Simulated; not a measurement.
# O5La, PBE0: a self-consistent calculation at fixed positions

Program: an electronic-structure code (development build), plane waves with its own PAW datasets. The system is an isolated atom, molecule or cluster in a periodic box.

## Input

Lengths are in Å, energies in eV and positions fractional. Keys for the starting density, mixing and convergence are left out.

```yaml
crystal:
  lattice:
    - [10.445601, 0.0, 0.0]
    - [0.0, 12.053244, 0.0]
    - [0.0, 0.0, 10.540043]
  atoms:
    - { symbol: O, position: [0.586986803, 0.643232265, 0.362150624] }
    - { symbol: O, position: [0.387564283, 0.605510536, 0.637849376] }
    - { symbol: O, position: [0.609836207, 0.683314874, 0.596851414] }
    - { symbol: La, position: [0.546713976, 0.49928178, 0.523003952] }
    - { symbol: O, position: [0.634575053, 0.316685126, 0.552226401] }
    - { symbol: O, position: [0.365424947, 0.566329323, 0.401460705] }
kpoints:
  mp_grid: { grid: [1, 1, 1], shift: [0, 0, 0] }
magnetization:
  spin_polarized: true
scf:
  occupations: { method: fermi_dirac }
hamiltonian:
  pseudopotentials: { kind: paw }
  xc: pbe0
basis:
  ecutwfc: 420
```

## Result

- Free energy: -9074.1267 eV per cell, -1512.3544 eV per atom (its zero depends on the PAW datasets)
- Energy extrapolated to zero smearing: -9074.1267 eV per cell
- Valence electrons: 41
- k-points at the start of the run: 1
- Spin: collinear
- Total spin moment of the cell: about 1.0 μB

Electrons near each atom are the smooth valence density's integral over a sphere (radii in Å: O 0.95, La 1.40). The spheres may overlap, only waves up to 11 Å⁻¹ are summed, and the values aren't ionic charges. The spin moments are the program's own, from other spheres that don't overlap.

| Atom | Electrons | Spin moment, μB |
|---|---|---|
| O 1 | 5.20 | -1.42 |
| O 2 | 5.22 | 1.37 |
| O 3 | 5.21 | 1.39 |
| La 4 | 8.16 | -0.01 |
| O 5 | 5.35 | 0.90 |
| O 6 | 5.22 | -1.35 |

Long-wave Fourier components of the smooth valence density, as its integral over the cell times exp(-iG·r), in electrons:

| h k l | d, Å | Re | Im |
|---|---|---|---|
| 0 1 0 | 12.053 | -28.2 | 10.7 |
| 0 0 1 | 10.540 | -32.5 | 3.26 |
| 1 0 0 | 10.446 | -31.1 | 5.81 |
| 0 1 1 | 7.934 | 23.4 | -7.36 |
| 0 1 -1 | 7.934 | 21.6 | -5.36 |
| 1 1 0 | 7.894 | 24.4 | -9.32 |
| 1 -1 0 | 7.894 | 19.2 | 8.02 |
| 1 0 1 | 7.419 | 23.4 | -8.08 |
| 1 0 -1 | 7.419 | 25.9 | -3.30 |
| 1 1 1 | 6.318 | -20.3 | 9.43 |
| 1 1 -1 | 6.318 | -19.7 | 3.76 |
| 1 -1 1 | 6.318 | -13.9 | -5.04 |
| 1 -1 -1 | 6.318 | -16.0 | -3.06 |
| 0 2 0 | 6.027 | 3.81 | -14.9 |

This state isn't known to be the ground state.
